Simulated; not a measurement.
# Zn2GaS4, PBEsol: a self-consistent calculation at fixed positions

Program: an electronic-structure code (development build), plane waves with its own PAW datasets. The cell is a crystal's, with a point defect. It was generated, and needn't be a real material.

## Input

Lengths are in Å, energies in eV and positions fractional. Keys for the starting density, mixing and convergence are left out.

```yaml
crystal:
  lattice:
    - [0.047794, 5.299597, 0.072867]
    - [5.52119, 0.047794, 0.026599]
    - [2.758235, 2.601765, -5.287082]
  atoms:
    - { symbol: Zn, position: [0.733617, 0.246644, 0.498584] }
    - { symbol: Zn, position: [0.267545, 0.718239, 0.514679] }
    - { symbol: Ga, position: [0.006449, 0.0033, 0.993759] }
    - { symbol: S, position: [0.654586, 0.620387, 0.249021] }
    - { symbol: S, position: [0.340872, 0.870622, 0.74891] }
    - { symbol: S, position: [0.098101, 0.091129, 0.265301] }
    - { symbol: S, position: [0.93293, 0.358764, 0.758518] }
kpoints:
  mp_grid: { grid: [4, 4, 4], shift: [0.0, 0.0, 0.5] }
magnetization:
  spin_polarized: false
scf:
  occupations: { method: fermi_dirac }
  lower_state_search: "off"
hamiltonian:
  pseudopotentials: { kind: paw }
  xc: pbesol
total_charge: -1
basis:
  ecutwfc: 420
```

## Result

- Free energy: -13843.1522 eV per cell, -1977.5932 eV per atom (its zero depends on the PAW datasets)
- Energy extrapolated to zero smearing: -13843.1522 eV per cell
- Valence electrons: 62
- k-points at the start of the run: 32
- Spin: not polarised

Electrons near each atom are the smooth valence density's integral over a sphere (radii in Å: Zn 1.40, Ga 1.40, S 1.32). The spheres may overlap, only waves up to 11 Å⁻¹ are summed, and the values aren't ionic charges.

| Atom | Electrons |
|---|---|
| Zn 1 | 11.49 |
| Zn 2 | 11.73 |
| Ga 3 | 12.76 |
| S 4 | 5.49 |
| S 5 | 5.52 |
| S 6 | 5.44 |
| S 7 | 5.61 |

Long-wave Fourier components of the smooth valence density, as its integral over the cell times exp(-iG·r), in electrons:

| h k l | d, Å | Re | Im |
|---|---|---|---|
| 0 0 1 | 5.335 | -9.78 | 1.30 |
| 0 1 0 | 4.922 | 9.86 | -0.01 |
| 0 1 1 | 4.884 | 12.0 | 0.04 |
| 1 0 0 | 4.797 | 11.5 | -1.27 |
| 1 0 1 | 4.694 | 16.8 | 0.76 |
| 1 1 1 | 3.856 | -8.59 | -2.19 |
| 1 -1 0 | 3.789 | -7.69 | 1.91 |
| 1 1 0 | 3.165 | 27.0 | -9.96 |
| 1 -1 -1 | 3.108 | 27.2 | 9.19 |
| 1 1 2 | 3.087 | 26.3 | 11.4 |
| 1 -1 1 | 3.071 | 23.6 | -12.9 |
| 0 1 -1 | 3.003 | 10.3 | -0.08 |
| 1 0 -1 | 2.991 | 7.93 | -0.80 |
| 0 1 2 | 2.977 | 9.14 | 0.45 |

This state isn't known to be the ground state.
